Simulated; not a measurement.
# ZnSnAg2Se4, BLYP: a self-consistent calculation at fixed positions

Program: an electronic-structure code (development build), plane waves with its own PAW datasets. The cell is a known structure type with other elements put in, at an estimated volume. It was generated, and needn't be a real material.

## Input

Lengths are in Å, energies in eV and positions fractional. Keys for the starting density, mixing and convergence are left out.

```yaml
crystal:
  lattice:
    - [-3.437009, 3.622496, 4.02733]
    - [3.437009, -3.622496, 4.02733]
    - [3.437009, 3.622496, -4.02733]
  atoms:
    - { symbol: Zn, position: [0.0, 0.0, 0.0] }
    - { symbol: Sn, position: [0.5, 0.5, 0.0] }
    - { symbol: Ag, position: [0.69269, 0.19269, 0.5] }
    - { symbol: Ag, position: [0.30731, 0.80731, 0.5] }
    - { symbol: Se, position: [0.52386, 0.53313, 0.40103] }
    - { symbol: Se, position: [0.1321, 0.12283, 0.59897] }
    - { symbol: Se, position: [0.47614, 0.87717, 0.00927] }
    - { symbol: Se, position: [0.8679, 0.46687, 0.99073] }
kpoints:
  mp_grid: { grid: [4, 4, 4], shift: [0.5, 0.5, 0.5] }
magnetization:
  spin_polarized: false
scf:
  occupations: { method: fermi_dirac }
  lower_state_search: "off"
hamiltonian:
  pseudopotentials: { kind: paw }
  xc: blyp
basis:
  ecutwfc: 420
```

## Result

- Free energy: -46501.1579 eV per cell, -5812.6447 eV per atom (its zero depends on the PAW datasets)
- Energy extrapolated to zero smearing: -46501.1065 eV per cell
- Valence electrons: 128
- k-points at the start of the run: 17
- Spin: not polarised

Electrons near each atom are the smooth valence density's integral over a sphere (radii in Å: Zn 1.40, Sn 1.40, Ag 1.40, Se 1.40). The spheres may overlap, only waves up to 11 Å⁻¹ are summed, and the values aren't ionic charges.

| Atom | Electrons |
|---|---|
| Zn 1 | 10.69 |
| Sn 2 | 12.57 |
| Ag 3 | 18.09 |
| Ag 4 | 18.09 |
| Se 5 | 15.10 |
| Se 6 | 15.10 |
| Se 7 | 15.10 |
| Se 8 | 15.10 |

Long-wave Fourier components of the smooth valence density, as its integral over the cell times exp(-iG·r), in electrons:

| h k l | d, Å | Re | Im |
|---|---|---|---|
| 0 1 -1 | 5.387 | -21.3 | 0.00 |
| 1 0 0 | 5.387 | -21.3 | 0.00 |
| 0 1 0 | 5.229 | 3.42 | 0.00 |
| 1 0 -1 | 5.229 | 3.42 | 0.00 |
| 0 0 1 | 4.987 | -5.93 | 0.00 |
| 1 -1 0 | 4.987 | -5.93 | 0.00 |
| 1 1 -1 | 4.027 | -31.2 | 0.00 |
| 1 -1 1 | 3.623 | 9.17 | 0.00 |
| 1 -1 -1 | 3.437 | 5.54 | 0.00 |
| 0 2 -1 | 3.133 | 34.2 | 33.8 |
| 1 1 0 | 3.133 | 34.2 | -33.8 |
| 1 1 -2 | 3.133 | 34.2 | -33.8 |
| 2 0 -1 | 3.133 | 34.2 | 33.8 |
| 0 1 -2 | 2.978 | 13.5 | 23.3 |

This state isn't known to be the ground state.
